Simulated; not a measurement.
# Ir4Sr2, r2SCAN: a self-consistent calculation at fixed positions

Program: an electronic-structure code (development build), plane waves with its own PAW datasets. The cell is a slab in vacuum. It was generated, and needn't be a real material.

## Input

Lengths are in Å, energies in eV and positions fractional. Keys for the starting density, mixing and convergence are left out.

```yaml
crystal:
  lattice:
    - [5.509643, 0.0, 0.0]
    - [3.058414, 9.176442, 0.0]
    - [0.0, 0.0, 18.50179659]
  atoms:
    - { symbol: Ir, position: [0.437775, 0.693325, 0.45941484] }
    - { symbol: Ir, position: [0.054703, 0.929776, 0.51913002] }
    - { symbol: Ir, position: [0.572901, 0.423732, 0.52059665] }
    - { symbol: Ir, position: [0.569217, 0.942351, 0.52472325] }
    - { symbol: Sr, position: [0.157493, 0.245223, 0.50852219] }
    - { symbol: Sr, position: [0.959447, 0.613681, 0.54058516] }
kpoints:
  mp_grid: { grid: [4, 2, 1], shift: [0.0, 0.5, 0.0] }
magnetization:
  spin_polarized: false
scf:
  occupations: { method: fermi_dirac }
  lower_state_search: "off"
hamiltonian:
  pseudopotentials: { kind: paw }
  xc: r2scan
efield:
  axis: 3
  dipole_correction: true
basis:
  ecutwfc: 500
```

## Result

- Free energy: -54894.2940 eV per cell, -9149.0490 eV per atom (its zero depends on the PAW datasets)
- Energy extrapolated to zero smearing: -54894.1063 eV per cell
- Valence electrons: 88
- k-points at the start of the run: 4
- Spin: not polarised

Electrons near each atom are the smooth valence density's integral over a sphere (radii in Å: Ir 1.40, Sr 1.40). The spheres may overlap, only waves up to 11 Å⁻¹ are summed, and the values aren't ionic charges.

| Atom | Electrons |
|---|---|
| Ir 1 | 15.57 |
| Ir 2 | 15.60 |
| Ir 3 | 15.72 |
| Ir 4 | 15.61 |
| Sr 5 | 8.00 |
| Sr 6 | 8.00 |

Long-wave Fourier components of the smooth valence density, as its integral over the cell times exp(-iG·r), in electrons:

| h k l | d, Å | Re | Im |
|---|---|---|---|
| 0 0 1 | 18.502 | -85.1 | 5.47 |
| 0 0 2 | 9.251 | 77.0 | -10.3 |
| 0 1 0 | 9.176 | 3.41 | 17.2 |
| 0 1 1 | 8.221 | -1.49 | -14.2 |
| 0 1 -1 | 8.221 | -5.65 | -18.3 |
| 0 1 2 | 6.515 | 0.17 | 9.81 |
| 0 1 -2 | 6.515 | 7.83 | 17.4 |
| 0 0 3 | 6.167 | -65.4 | 14.1 |
| 1 1 0 | 5.323 | 11.8 | -8.58 |
| 1 0 0 | 5.227 | -14.7 | -1.89 |
| 0 1 3 | 5.119 | 0.45 | -4.60 |
| 0 1 -3 | 5.119 | -9.61 | -15.0 |
| 1 1 1 | 5.115 | -14.9 | 5.34 |
| 1 1 -1 | 5.115 | -8.04 | 11.2 |

This state isn't known to be the ground state.
